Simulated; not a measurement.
# FeF6Rb2K, HSE06: a self-consistent calculation at fixed positions

Program: an electronic-structure code (development build), plane waves with its own PAW datasets. The cell matches entry 1518173 of the Crystallography Open Database, at 1.020 times its volume per atom.

## Input

Lengths are in Å, energies in eV and positions fractional. Keys for the starting density, mixing and convergence are left out.

```yaml
crystal:
  lattice:
    - [0.0, 4.463498, 4.463498]
    - [4.463498, 0.0, 4.463498]
    - [4.463498, 4.463498, 0.0]
  atoms:
    - { symbol: Fe, position: [0.0, 0.0, 0.0] }
    - { symbol: F, position: [0.7843, 0.2157, 0.2157] }
    - { symbol: F, position: [0.2157, 0.7843, 0.2157] }
    - { symbol: F, position: [0.2157, 0.7843, 0.7843] }
    - { symbol: F, position: [0.7843, 0.2157, 0.7843] }
    - { symbol: F, position: [0.2157, 0.2157, 0.7843] }
    - { symbol: F, position: [0.7843, 0.7843, 0.2157] }
    - { symbol: Rb, position: [0.25, 0.25, 0.25] }
    - { symbol: Rb, position: [0.75, 0.75, 0.75] }
    - { symbol: K, position: [0.5, 0.5, 0.5] }
kpoints:
  mp_grid: { grid: [2, 2, 2], shift: [0, 0, 0] }
magnetization:
  spin_polarized: false
scf:
  occupations: { method: gaussian, width: 0.014 }
hamiltonian:
  pseudopotentials: { kind: paw }
  xc: hse06
basis:
  ecutwfc: 420
```

## Result

The hybrid ran on the mesh above. Its free energy and density were then corrected to a 4×4×4 mesh, by adding the change that a PBE run showed between the two meshes.

- Free energy: -17413.4877 eV per cell, -1741.3488 eV per atom (its zero depends on the PAW datasets)
- Valence electrons: 85
- k-points at the start of the run: 3
- Spin: not polarised

Electrons near each atom are the smooth valence density's integral over a sphere (radii in Å: Fe 1.40, F 0.96, Rb 1.40, K 1.40). The spheres may overlap, only waves up to 11 Å⁻¹ are summed, and the values aren't ionic charges.

| Atom | Electrons |
|---|---|
| Fe 1 | 16.32 |
| F 2 | 6.73 |
| F 3 | 6.73 |
| F 4 | 6.73 |
| F 5 | 6.73 |
| F 6 | 6.73 |
| F 7 | 6.73 |
| Rb 8 | 7.43 |
| Rb 9 | 7.43 |
| K 10 | 7.91 |

Long-wave Fourier components of the smooth valence density, as its integral over the cell times exp(-iG·r), in electrons:

| h k l | d, Å | Re | Im |
|---|---|---|---|
| 0 0 1 | 5.154 | 15.1 | 0.00 |
| 0 1 0 | 5.154 | 15.1 | 0.00 |
| 1 0 0 | 5.154 | 15.1 | 0.00 |
| 1 1 1 | 5.154 | 15.1 | 0.00 |
| 0 1 1 | 4.463 | 21.7 | 0.00 |
| 1 0 1 | 4.463 | 21.7 | 0.00 |
| 1 1 0 | 4.463 | 21.7 | 0.00 |
| 1 2 1 | 3.156 | 16.3 | 0.00 |
| 2 1 1 | 3.156 | 16.3 | 0.00 |
| 0 1 -1 | 3.156 | 16.3 | 0.00 |
| 1 0 -1 | 3.156 | 16.3 | 0.00 |
| 1 1 2 | 3.156 | 16.3 | 0.00 |
| 1 -1 0 | 3.156 | 16.3 | 0.00 |
| 0 1 2 | 2.692 | 4.10 | 0.00 |

This state isn't known to be the ground state.
